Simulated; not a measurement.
# LuGe, a composed functional: a self-consistent calculation at fixed positions

Program: an electronic-structure code (development build), plane waves with its own PAW datasets. The cell is a known structure type with other elements put in, then strained and with its atoms displaced. It was generated, and needn't be a real material.

## Input

Lengths are in Å, energies in eV and positions fractional. Keys for the starting density, mixing and convergence are left out.

```yaml
crystal:
  lattice:
    - [0.075142, 2.759238, 2.792512]
    - [2.770423, 0.039268, 2.828387]
    - [2.714942, 2.739631, 0.09475]
  atoms:
    - { symbol: Lu, position: [0.016182, 0.964462, 0.936531] }
    - { symbol: Ge, position: [0.404852, 0.500634, 0.478429] }
kpoints:
  mp_grid: { grid: [4, 3, 4], shift: [0, 0, 0] }
magnetization:
  spin_polarized: false
scf:
  occupations: { method: fermi_dirac }
hamiltonian:
  pseudopotentials: { kind: paw }
  xc: { exchange: pbe, correlation: pbe, exx: { coeff: 0.114 } }
basis:
  ecutwfc: 420
```

## Result

The hybrid ran on the mesh above. Its free energy and density were then corrected to a 6×6×6 mesh, by adding the change that a PBE run showed between the two meshes.

- Free energy: -19026.9988 eV per cell, -9513.4994 eV per atom (its zero depends on the PAW datasets)
- Valence electrons: 39
- k-points at the start of the run: 26
- Spin: not polarised

Electrons near each atom are the smooth valence density's integral over a sphere (radii in Å: Lu 1.40, Ge 1.40). The spheres may overlap, only waves up to 11 Å⁻¹ are summed, and the values aren't ionic charges.

| Atom | Electrons |
|---|---|
| Lu 1 | 23.14 |
| Ge 2 | 13.30 |

Long-wave Fourier components of the smooth valence density, as its integral over the cell times exp(-iG·r), in electrons:

| h k l | d, Å | Re | Im |
|---|---|---|---|
| 1 1 1 | 3.235 | 8.01 | 2.16 |
| 0 1 0 | 3.174 | 7.28 | 3.98 |
| 1 0 0 | 3.119 | 9.27 | -7.42 |
| 0 0 1 | 3.090 | 6.30 | 5.46 |
| 1 1 0 | 2.760 | 23.8 | 7.17 |
| 1 0 1 | 2.729 | 22.2 | 10.9 |
| 0 1 1 | 2.703 | 22.1 | 10.5 |
| 1 2 1 | 1.979 | 14.5 | 13.2 |
| 2 1 1 | 1.962 | 13.0 | 11.9 |
| 1 1 2 | 1.927 | 11.9 | 14.9 |
| 0 1 -1 | 1.921 | 18.8 | -3.08 |
| 1 -1 0 | 1.914 | 17.1 | 0.15 |
| 1 0 -1 | 1.887 | 16.6 | -2.55 |
| 2 2 1 | 1.693 | 6.75 | 0.12 |

This state isn't known to be the ground state.
